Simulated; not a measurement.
# NH3, PBE: a self-consistent calculation at fixed positions

Program: an electronic-structure code (development build), plane waves with its own PAW datasets. The system is an isolated atom, molecule or cluster in a periodic box.

## Input

Lengths are in Å, energies in eV and positions fractional. Keys for the starting density, mixing and convergence are left out.

```yaml
crystal:
  lattice:
    - [10.06008, 0.0, 0.0]
    - [0.0, 9.382737, 0.0]
    - [0.0, 0.0, 9.93504]
  atoms:
    - { symbol: "N", position: [0.469730288, 0.545068327, 0.480110723] }
    - { symbol: H, position: [0.424301239, 0.454931673, 0.429641391] }
    - { symbol: H, position: [0.440437821, 0.536742568, 0.570358609] }
    - { symbol: H, position: [0.575698761, 0.500787201, 0.484512513] }
kpoints:
  mp_grid: { grid: [1, 1, 1], shift: [0.0, 0.0, 0.0] }
magnetization:
  spin_polarized: false
scf:
  occupations: { method: fixed }
  lower_state_search: "off"
hamiltonian:
  pseudopotentials: { kind: paw }
  xc: pbe
basis:
  ecutwfc: 420
```

## Result

- Free energy: -432.1758 eV per cell, -108.0439 eV per atom (its zero depends on the PAW datasets)
- Valence electrons: 8
- k-points at the start of the run: 1
- Spin: not polarised

Electrons near each atom are the smooth valence density's integral over a sphere (radii in Å: N 1.02, H 0.66). The spheres may overlap, only waves up to 11 Å⁻¹ are summed, and the values aren't ionic charges.

| Atom | Electrons |
|---|---|
| N 1 | 5.31 |
| H 2 | 0.85 |
| H 3 | 1.11 |
| H 4 | 0.77 |

Long-wave Fourier components of the smooth valence density, as its integral over the cell times exp(-iG·r), in electrons:

| h k l | d, Å | Re | Im |
|---|---|---|---|
| 1 0 0 | 10.060 | -7.36 | -1.28 |
| 0 0 1 | 9.935 | -7.47 | -0.77 |
| 0 1 0 | 9.383 | -7.32 | 1.47 |
| 1 0 1 | 7.069 | 6.76 | 1.87 |
| 1 0 -1 | 7.069 | 7.02 | 0.47 |
| 1 1 0 | 6.862 | 6.99 | -0.23 |
| 1 -1 0 | 6.862 | 6.50 | 2.55 |
| 0 1 1 | 6.822 | 6.92 | -0.70 |
| 0 1 -1 | 6.822 | 6.78 | -2.08 |
| 1 1 1 | 5.646 | -6.51 | -0.35 |
| 1 1 -1 | 5.646 | -6.59 | 0.87 |
| 1 -1 1 | 5.646 | -5.90 | -3.02 |
| 1 -1 -1 | 5.646 | -6.27 | -1.73 |
| 2 0 0 | 5.030 | 5.74 | 2.21 |

This state isn't known to be the ground state.
